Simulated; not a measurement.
# K4Se8Nb4, PBE: a self-consistent calculation at fixed positions

Program: an electronic-structure code (development build), plane waves with its own PAW datasets. The cell is a slab in vacuum. It was generated, and needn't be a real material.

## Input

Lengths are in Å, energies in eV and positions fractional. Keys for the starting density, mixing and convergence are left out.

```yaml
crystal:
  lattice:
    - [16.937089, 0.0, 0.0]
    - [-0.037417, -3.391204, 0.0]
    - [0.0, 0.0, 15.736917]
  atoms:
    - { symbol: K, position: [0.997344, 0.734134, 0.092457] }
    - { symbol: K, position: [0.995413, 0.254625, 0.27306] }
    - { symbol: K, position: [0.499429, 0.640942, 0.100931] }
    - { symbol: K, position: [0.503056, 0.143333, 0.278444] }
    - { symbol: Se, position: [0.141831, 0.226887, 0.158865] }
    - { symbol: Se, position: [0.156736, 0.707506, 0.347765] }
    - { symbol: Se, position: [0.654147, 0.186771, 0.033176] }
    - { symbol: Se, position: [0.669955, 0.738002, 0.222608] }
    - { symbol: Se, position: [0.350479, 0.37436, 0.133424] }
    - { symbol: Se, position: [0.360268, 0.719385, 0.342337] }
    - { symbol: Se, position: [0.836315, 0.321677, 0.023791] }
    - { symbol: Se, position: [0.866411, 0.778155, 0.20008] }
    - { symbol: Nb, position: [0.241349, 0.766525, 0.115458] }
    - { symbol: Nb, position: [0.260595, 0.178084, 0.27775] }
    - { symbol: Nb, position: [0.740826, 0.769909, 0.091599] }
    - { symbol: Nb, position: [0.74666, 0.201449, 0.270744] }
kpoints:
  mp_grid: { grid: [1, 5, 1], shift: [0.5, 0.0, 0.0] }
magnetization:
  spin_polarized: false
scf:
  occupations: { method: fermi_dirac }
  lower_state_search: "off"
hamiltonian:
  pseudopotentials: { kind: paw }
  xc: pbe
basis:
  ecutwfc: 420
```

## Result

- Free energy: -68117.5936 eV per cell, -4257.3496 eV per atom (its zero depends on the PAW datasets)
- Energy extrapolated to zero smearing: -68117.4497 eV per cell
- Valence electrons: 216
- k-points at the start of the run: 3
- Spin: not polarised

Electrons near each atom are the smooth valence density's integral over a sphere (radii in Å: K 1.40, Se 1.40, Nb 1.40). The spheres may overlap, only waves up to 11 Å⁻¹ are summed, and the values aren't ionic charges.

| Atom | Electrons |
|---|---|
| K 1 | 7.92 |
| K 2 | 7.90 |
| K 3 | 7.91 |
| K 4 | 7.88 |
| Se 5 | 15.30 |
| Se 6 | 14.99 |
| Se 7 | 15.33 |
| Se 8 | 15.82 |
| Se 9 | 15.32 |
| Se 10 | 15.10 |
| Se 11 | 15.11 |
| Se 12 | 15.12 |
| Nb 13 | 11.57 |
| Nb 14 | 11.27 |
| Nb 15 | 11.73 |
| Nb 16 | 11.66 |

Long-wave Fourier components of the smooth valence density, as its integral over the cell times exp(-iG·r), in electrons:

| h k l | d, Å | Re | Im |
|---|---|---|---|
| 1 0 0 | 16.936 | 0.27 | 2.32 |
| 0 0 1 | 15.737 | 67.6 | -154 |
| 1 0 1 | 11.528 | -10.5 | 31.9 |
| 1 0 -1 | 11.528 | 13.5 | 33.3 |
| 2 0 0 | 8.468 | -53.7 | 1.07 |
| 0 0 2 | 7.869 | -42.8 | -50.3 |
| 2 0 1 | 7.457 | -18.2 | 37.9 |
| 2 0 -1 | 7.457 | -18.1 | -35.1 |
| 1 0 2 | 7.136 | 17.1 | 15.9 |
| 1 0 -2 | 7.136 | -21.6 | 23.1 |
| 2 0 2 | 5.764 | 8.22 | 12.8 |
| 2 0 -2 | 5.764 | 7.16 | -10.3 |
| 3 0 0 | 5.645 | 4.34 | -7.85 |
| 3 0 1 | 5.314 | -4.79 | -0.07 |

This state isn't known to be the ground state.
